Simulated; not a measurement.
# F6CrCs2, PBE +U: a self-consistent calculation at fixed positions

Program: an electronic-structure code (development build), plane waves with its own PAW datasets. The cell is strained, with displaced atoms. It was generated, and needn't be a real material.

## Input

Lengths are in Å, energies in eV and positions fractional. Keys for the starting density, mixing and convergence are left out.

```yaml
crystal:
  lattice:
    - [0.113188, 4.71816, 4.614032]
    - [4.639035, 0.156314, 4.570907]
    - [4.493226, 4.529226, 0.302123]
  atoms:
    - { symbol: F, position: [0.796363, 0.193545, 0.199192] }
    - { symbol: F, position: [0.19642, 0.818877, 0.179967] }
    - { symbol: F, position: [0.202325, 0.808471, 0.799046] }
    - { symbol: F, position: [0.805686, 0.186355, 0.810095] }
    - { symbol: F, position: [0.193933, 0.195346, 0.808996] }
    - { symbol: F, position: [0.806073, 0.806811, 0.199387] }
    - { symbol: Cr, position: [0.004673, 0.996064, 0.991631] }
    - { symbol: Cs, position: [0.25433, 0.249858, 0.241841] }
    - { symbol: Cs, position: [0.737269, 0.766824, 0.764999] }
kpoints:
  mp_grid: { grid: [4, 4, 4], shift: [0.0, 0.0, 0.5] }
magnetization:
  spin_polarized: true
  magnetic_field: 6.47
scf:
  occupations: { method: cold, width: 0.0411 }
hamiltonian:
  pseudopotentials: { kind: paw }
  xc: pbe
  hubbard:
    projectors: all-electron-ortho-atomic
    sites: [{ species: Cr, l: d, u_eff: 4.89 }]
basis:
  ecutwfc: 420
```

## Result

- Free energy: -19572.7460 eV per cell, -2174.7496 eV per atom (its zero depends on the PAW datasets)
- Energy extrapolated to zero smearing: -19572.7460 eV per cell
- Valence electrons: 74
- k-points at the start of the run: 32
- Spin: collinear
- Total spin moment of the cell: about 2.0 μB

Electrons near each atom are the smooth valence density's integral over a sphere (radii in Å: F 0.96, Cr 1.40, Cs 1.40). The spheres may overlap, only waves up to 11 Å⁻¹ are summed, and the values aren't ionic charges. The spin moments are the program's own, from other spheres that don't overlap.

| Atom | Electrons | Spin moment, μB |
|---|---|---|
| F 1 | 6.74 | 0.00 |
| F 2 | 6.79 | 0.01 |
| F 3 | 6.79 | 0.01 |
| F 4 | 6.78 | 0.01 |
| F 5 | 6.78 | 0.00 |
| F 6 | 6.79 | 0.01 |
| Cr 7 | 16.80 | 1.51 |
| Cs 8 | 6.69 | 0.00 |
| Cs 9 | 6.69 | 0.00 |

Eigenvalues of the Hubbard occupation matrices (spin up; spin down):

- Cr 7 3d: 0.26 0.34 0.35 0.97 0.97; 0.15 0.15 0.20 0.30 0.30

Long-wave Fourier components of the smooth valence density, as its integral over the cell times exp(-iG·r), in electrons:

| h k l | d, Å | Re | Im |
|---|---|---|---|
| 1 1 1 | 5.414 | 24.7 | 0.45 |
| 1 0 0 | 5.232 | 23.7 | -0.33 |
| 0 1 0 | 5.168 | 26.6 | 0.06 |
| 0 0 1 | 4.946 | 25.8 | 0.61 |
| 1 0 1 | 4.535 | 16.6 | -0.24 |
| 0 1 1 | 4.504 | 16.1 | 1.39 |
| 1 1 0 | 4.426 | 16.2 | -0.03 |
| 2 1 1 | 3.297 | 10.6 | 0.39 |
| 1 2 1 | 3.253 | 10.7 | 0.27 |
| 1 -1 0 | 3.213 | 10.3 | -0.07 |
| 1 1 2 | 3.179 | 10.3 | -0.61 |
| 1 0 -1 | 3.069 | 8.81 | -1.08 |
| 0 1 -1 | 3.052 | 10.4 | -0.39 |
| 2 1 2 | 2.795 | 7.67 | 0.11 |

This state isn't known to be the ground state.
